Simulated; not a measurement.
# CdBr2, PBE: a self-consistent calculation at fixed positions

Program: an electronic-structure code (development build), plane waves with its own PAW datasets. The cell is a known structure type with other elements put in, then strained and with its atoms displaced. It was generated, and needn't be a real material.

## Input

Lengths are in Å, energies in eV and positions fractional. Keys for the starting density, mixing and convergence are left out.

```yaml
crystal:
  lattice:
    - [4.063978, 0.007206, -0.019826]
    - [-2.025748, 3.508496, 0.002709]
    - [-2.05988, 1.154522, 6.095587]
  atoms:
    - { symbol: Cd, position: [0.918926, 0.878284, 0.022789] }
    - { symbol: Br, position: [0.279608, 0.806201, 0.743389] }
    - { symbol: Br, position: [0.732232, 0.251436, 0.230509] }
kpoints:
  mp_grid: { grid: [5, 5, 3], shift: [0.0, 0.0, 0.5] }
magnetization:
  spin_polarized: false
scf:
  occupations: { method: methfessel_paxton, width: 0.0296 }
  lower_state_search: "off"
hamiltonian:
  pseudopotentials: { kind: paw }
  xc: pbe
basis:
  ecutwfc: 420
```

## Result

- Free energy: -13822.7916 eV per cell, -4607.5972 eV per atom (its zero depends on the PAW datasets)
- Energy extrapolated to zero smearing: -13822.7916 eV per cell
- Valence electrons: 34
- k-points at the start of the run: 38
- Spin: not polarised

Electrons near each atom are the smooth valence density's integral over a sphere (radii in Å: Cd 1.40, Br 1.40). The spheres may overlap, only waves up to 11 Å⁻¹ are summed, and the values aren't ionic charges.

| Atom | Electrons |
|---|---|
| Cd 1 | 18.77 |
| Br 2 | 6.09 |
| Br 3 | 6.21 |

Long-wave Fourier components of the smooth valence density, as its integral over the cell times exp(-iG·r), in electrons:

| h k l | d, Å | Re | Im |
|---|---|---|---|
| 0 0 1 | 6.088 | 18.0 | -2.40 |
| 1 -1 -1 | 3.453 | 14.0 | -1.65 |
| 1 0 0 | 3.452 | 11.6 | 7.13 |
| 0 1 0 | 3.451 | 11.7 | 9.84 |
| 1 0 -1 | 3.299 | 4.62 | 9.48 |
| 0 1 1 | 3.273 | 5.05 | 8.93 |
| 1 -1 0 | 3.271 | 7.09 | -4.54 |
| 0 0 2 | 3.044 | 7.28 | -4.80 |
| 1 -1 -2 | 2.792 | 17.7 | 0.31 |
| 0 1 -1 | 2.789 | 12.6 | 8.85 |
| 1 0 1 | 2.775 | 16.7 | 4.76 |
| 1 0 -2 | 2.549 | 8.49 | 8.48 |
| 0 1 2 | 2.526 | 9.44 | 5.50 |
| 1 -1 1 | 2.524 | 10.7 | -4.63 |

This state isn't known to be the ground state.
